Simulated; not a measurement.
# Fe2Ge2Er, r2SCAN: a self-consistent calculation at fixed positions

Program: an electronic-structure code (development build), plane waves with its own PAW datasets. The cell is strained, with displaced atoms. It was generated, and needn't be a real material.

## Input

Lengths are in Å, energies in eV and positions fractional. Keys for the starting density, mixing and convergence are left out.

```yaml
crystal:
  lattice:
    - [0.064926, 3.882092, -0.024476]
    - [3.891189, 0.064926, 0.099438]
    - [1.846337, 2.00593, -5.148075]
  atoms:
    - { symbol: Fe, position: [0.748053, 0.227467, 0.492699], spin: 4.0 }
    - { symbol: Fe, position: [0.262773, 0.715046, 0.503704], spin: 4.0 }
    - { symbol: Ge, position: [0.39991, 0.383346, 0.26021] }
    - { symbol: Ge, position: [0.592629, 0.607392, 0.754155] }
    - { symbol: Er, position: [0.995417, 0.019921, 0.00226], spin: 3.0 }
kpoints:
  mp_grid: { grid: [5, 5, 4], shift: [0.5, 0.0, 0.0] }
magnetization:
  spin_polarized: true
scf:
  occupations: { method: methfessel_paxton, width: 0.0167 }
hamiltonian:
  pseudopotentials: { kind: paw }
  xc: r2scan
basis:
  ecutwfc: 500
```

## Result

- Free energy: -29678.3467 eV per cell, -5935.6693 eV per atom (its zero depends on the PAW datasets)
- Energy extrapolated to zero smearing: -29678.3467 eV per cell
- Valence electrons: 82
- k-points at the start of the run: 51
- Spin: collinear
- Total spin moment of the cell: about 7.7 μB

Electrons near each atom are the smooth valence density's integral over a sphere (radii in Å: Fe 1.40, Ge 1.40, Er 1.40). The spheres may overlap, only waves up to 11 Å⁻¹ are summed, and the values aren't ionic charges. The spin moments are the program's own, from other spheres that don't overlap.

| Atom | Electrons | Spin moment, μB |
|---|---|---|
| Fe 1 | 16.03 | 2.40 |
| Fe 2 | 16.15 | 2.29 |
| Ge 3 | 13.74 | -0.05 |
| Ge 4 | 13.56 | -0.05 |
| Er 5 | 19.88 | 2.96 |

Long-wave Fourier components of the smooth valence density, as its integral over the cell times exp(-iG·r), in electrons:

| h k l | d, Å | Re | Im |
|---|---|---|---|
| 0 0 1 | 5.180 | -10.2 | -0.57 |
| 0 1 0 | 3.701 | -1.37 | -2.70 |
| 1 0 1 | 3.650 | 6.30 | 0.46 |
| 1 0 0 | 3.617 | -2.74 | 0.08 |
| 0 1 1 | 3.579 | 2.44 | -2.01 |
| 1 1 1 | 2.793 | 9.80 | -4.86 |
| 1 -1 0 | 2.700 | 10.4 | 6.54 |
| 0 1 -1 | 2.650 | 26.5 | -0.32 |
| 1 0 2 | 2.598 | 25.5 | -0.98 |
| 0 0 2 | 2.590 | 15.9 | 1.73 |
| 1 0 -1 | 2.562 | 23.3 | 1.26 |
| 0 1 2 | 2.518 | 26.7 | -2.67 |
| 1 1 0 | 2.487 | 37.0 | 2.01 |
| 1 -1 1 | 2.440 | 29.5 | -2.20 |

This state isn't known to be the ground state. An open f shell has many self-consistent states, and a run often ends in a higher one.
